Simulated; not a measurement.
# Ni2F4, PBE: a self-consistent calculation at fixed positions

Program: an electronic-structure code (development build), plane waves with its own PAW datasets. The cell is a known structure type with other elements put in, at an estimated volume. It was generated, and needn't be a real material.

## Input

Lengths are in Å, energies in eV and positions fractional. Keys for the starting density, mixing and convergence are left out.

```yaml
crystal:
  lattice:
    - [4.72329611, 0.0, 0.0]
    - [0.0, 4.72329611, 0.0]
    - [0.0, 0.0, 3.10486662]
  atoms:
    - { symbol: Ni, position: [0.0, 0.0, 0.0], spin: 2.0 }
    - { symbol: Ni, position: [0.5, 0.5, 0.5], spin: -2.0 }
    - { symbol: F, position: [0.304, 0.304, 0.0] }
    - { symbol: F, position: [0.696, 0.696, 0.0] }
    - { symbol: F, position: [0.804, 0.196, 0.5] }
    - { symbol: F, position: [0.196, 0.804, 0.5] }
kpoints:
  mp_grid: { grid: [4, 4, 6], shift: [0.5, 0.5, 0.0] }
magnetization:
  spin_polarized: true
scf:
  occupations: { method: fermi_dirac }
hamiltonian:
  pseudopotentials: { kind: paw }
  xc: pbe
basis:
  ecutwfc: 420
```

## Result

- Free energy: -14912.0659 eV per cell, -2485.3443 eV per atom (its zero depends on the PAW datasets)
- Energy extrapolated to zero smearing: -14912.0654 eV per cell
- Valence electrons: 64
- k-points at the start of the run: 24
- Spin: collinear
- Total spin moment of the cell: about 0.0 μB

Electrons near each atom are the smooth valence density's integral over a sphere (radii in Å: Ni 1.38, F 0.96). The spheres may overlap, only waves up to 11 Å⁻¹ are summed, and the values aren't ionic charges. The spin moments are the program's own, from other spheres that don't overlap.

| Atom | Electrons | Spin moment, μB |
|---|---|---|
| Ni 1 | 17.53 | 1.61 |
| Ni 2 | 17.53 | -1.61 |
| F 3 | 6.72 | -0.04 |
| F 4 | 6.72 | -0.04 |
| F 5 | 6.72 | 0.04 |
| F 6 | 6.72 | 0.04 |

Long-wave Fourier components of the smooth valence density, as its integral over the cell times exp(-iG·r), in electrons:

| h k l | d, Å | Re | Im |
|---|---|---|---|
| 1 1 0 | 3.340 | 30.5 | 0.00 |
| 1 -1 0 | 3.340 | 30.5 | 0.00 |
| 0 1 1 | 2.595 | 18.3 | 0.00 |
| 0 1 -1 | 2.595 | 18.3 | 0.00 |
| 1 0 1 | 2.595 | 18.3 | 0.00 |
| 1 0 -1 | 2.595 | 18.3 | 0.00 |
| 0 2 0 | 2.362 | 9.21 | 0.00 |
| 2 0 0 | 2.362 | 9.21 | 0.00 |
| 1 1 1 | 2.274 | -16.0 | 0.00 |
| 1 1 -1 | 2.274 | -16.0 | 0.00 |
| 1 -1 1 | 2.274 | 16.0 | 0.00 |
| 1 -1 -1 | 2.274 | 16.0 | 0.00 |
| 1 2 0 | 2.112 | 9.98 | 0.00 |
| 1 -2 0 | 2.112 | -9.98 | 0.00 |

This state isn't known to be the ground state.
